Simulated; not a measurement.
# Mg2Na2Sb2, PBE with spin-orbit coupling: a self-consistent calculation at fixed positions

Program: an electronic-structure code (development build), plane waves with its own PAW datasets. The cell is strained, with displaced atoms. It was generated, and needn't be a real material.

## Input

Lengths are in Å, energies in eV and positions fractional. Keys for the starting density, mixing and convergence are left out.

```yaml
crystal:
  lattice:
    - [4.571861, -0.114399, 0.120942]
    - [-0.114399, 4.881606, 0.072101]
    - [0.198581, 0.118386, 7.339203]
  atoms:
    - { symbol: Mg, position: [0.024946, 0.029823, 0.976541] }
    - { symbol: Mg, position: [0.544272, 0.459378, 0.979567] }
    - { symbol: Na, position: [0.529402, 0.979338, 0.655939] }
    - { symbol: Na, position: [0.000434, 0.532477, 0.382934] }
    - { symbol: Sb, position: [0.533937, 0.998025, 0.237585] }
    - { symbol: Sb, position: [0.008984, 0.555475, 0.770123] }
kpoints:
  mp_grid: { grid: [4, 4, 3], shift: [0.0, 0.5, 0.0] }
magnetization:
  noncollinear: true
  spin_orbit: true
scf:
  occupations: { method: fermi_dirac, width: 0.1297 }
hamiltonian:
  pseudopotentials: { kind: paw_fr }
  xc: pbe
basis:
  ecutwfc: 420
```

## Result

- Free energy: -19796.7267 eV per cell, -3299.4545 eV per atom (its zero depends on the PAW datasets)
- Energy extrapolated to zero smearing: -19796.7173 eV per cell
- Valence electrons: 68
- k-points at the start of the run: 24
- Spin: spinor wavefunctions, with every site's spin moment under 0.01 μB

Electrons near each atom are the smooth valence density's integral over a sphere (radii in Å: Mg 1.40, Na 1.40, Sb 1.40). The spheres may overlap, only waves up to 11 Å⁻¹ are summed, and the values aren't ionic charges.

| Atom | Electrons |
|---|---|
| Mg 1 | 8.92 |
| Mg 2 | 8.98 |
| Na 3 | 8.26 |
| Na 4 | 8.25 |
| Sb 5 | 13.16 |
| Sb 6 | 13.31 |

Long-wave Fourier components of the smooth valence density, as the integral over the cell of the density times exp(-iG·r), in electrons:

| h k l | d, Å | Re | Im |
|---|---|---|---|
| 0 0 1 | 7.329 | 10.2 | 3.72 |
| 0 1 0 | 4.875 | 0.93 | 3.16 |
| 1 0 0 | 4.563 | 0.61 | 4.18 |
| 0 1 1 | 4.122 | -2.03 | -15.1 |
| 0 1 -1 | 3.999 | 3.89 | 5.63 |
| 1 0 1 | 3.972 | 0.99 | 11.1 |
| 1 0 -1 | 3.782 | -2.31 | -9.94 |
| 0 0 2 | 3.664 | -7.52 | 5.64 |
| 1 -1 0 | 3.417 | -18.7 | -3.48 |
| 1 1 0 | 3.252 | -17.4 | 4.79 |
| 1 -1 1 | 3.118 | 22.4 | -2.63 |
| 1 -1 -1 | 3.076 | 17.4 | -4.83 |
| 1 1 1 | 3.042 | 19.8 | -1.89 |
| 0 1 2 | 2.977 | -4.20 | -22.0 |

This state isn't known to be the ground state.
